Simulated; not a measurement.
# Zn4Tm4, r2SCAN: a self-consistent calculation at fixed positions

Program: an electronic-structure code (development build), plane waves with its own PAW datasets. The cell is strained, with displaced atoms. It was generated, and needn't be a real material.

## Input

Lengths are in Å, energies in eV and positions fractional. Keys for the starting density, mixing and convergence are left out.

```yaml
crystal:
  lattice:
    - [3.428073, 3.431419, -3.409875]
    - [-3.421502, 3.426203, 3.41123]
    - [3.431326, 0.003963, 3.417091]
  atoms:
    - { symbol: Zn, position: [0.260091, 0.261345, 0.51175] }
    - { symbol: Zn, position: [0.753491, 0.751695, 0.501576] }
    - { symbol: Zn, position: [0.496038, 0.002096, 0.996187] }
    - { symbol: Zn, position: [0.009802, 0.506502, 0.006567] }
    - { symbol: Tm, position: [0.014141, 0.014597, 0.994195] }
    - { symbol: Tm, position: [0.49624, 0.501944, 0.986931] }
    - { symbol: Tm, position: [0.746207, 0.257903, 0.486069] }
    - { symbol: Tm, position: [0.253086, 0.743443, 0.507065] }
kpoints:
  mp_grid: { grid: [3, 3, 4], shift: [0.0, 0.0, 0.0] }
magnetization:
  spin_polarized: false
scf:
  occupations: { method: methfessel_paxton, width: 0.0274 }
  lower_state_search: standard
hamiltonian:
  pseudopotentials: { kind: paw }
  xc: r2scan
basis:
  ecutwfc: 500
```

## Result

- Free energy: -64992.6819 eV per cell, -8124.0852 eV per atom (its zero depends on the PAW datasets)
- Energy extrapolated to zero smearing: -64992.6815 eV per cell
- Valence electrons: 140
- k-points at the start of the run: 19
- Spin: not polarised

Electrons near each atom are the smooth valence density's integral over a sphere (radii in Å: Zn 1.40, Tm 1.40). The spheres may overlap, only waves up to 11 Å⁻¹ are summed, and the values aren't ionic charges.

| Atom | Electrons |
|---|---|
| Zn 1 | 11.37 |
| Zn 2 | 11.33 |
| Zn 3 | 11.34 |
| Zn 4 | 11.35 |
| Tm 5 | 20.92 |
| Tm 6 | 20.96 |
| Tm 7 | 20.93 |
| Tm 8 | 20.93 |

Long-wave Fourier components of the smooth valence density, as its integral over the cell times exp(-iG·r), in electrons:

| h k l | d, Å | Re | Im |
|---|---|---|---|
| 1 0 0 | 5.596 | -1.41 | -3.19 |
| 0 1 0 | 5.590 | -2.57 | -1.28 |
| 0 0 1 | 4.843 | 0.03 | 2.16 |
| 1 -1 0 | 4.833 | 0.09 | 0.29 |
| 1 0 1 | 3.669 | 4.09 | -4.21 |
| 0 1 -1 | 3.662 | 3.79 | -1.04 |
| 0 1 1 | 3.658 | 0.50 | -1.43 |
| 1 0 -1 | 3.655 | -1.87 | -1.34 |
| 1 1 0 | 3.429 | 31.2 | -0.57 |
| 1 -1 1 | 3.428 | 30.9 | 4.41 |
| 1 -1 -1 | 3.414 | 31.2 | -2.92 |
| 2 -1 0 | 2.917 | 2.55 | -1.01 |
| 1 -2 0 | 2.915 | 2.77 | 0.46 |
| 1 1 1 | 2.800 | -0.29 | -2.52 |

This state isn't known to be the ground state.
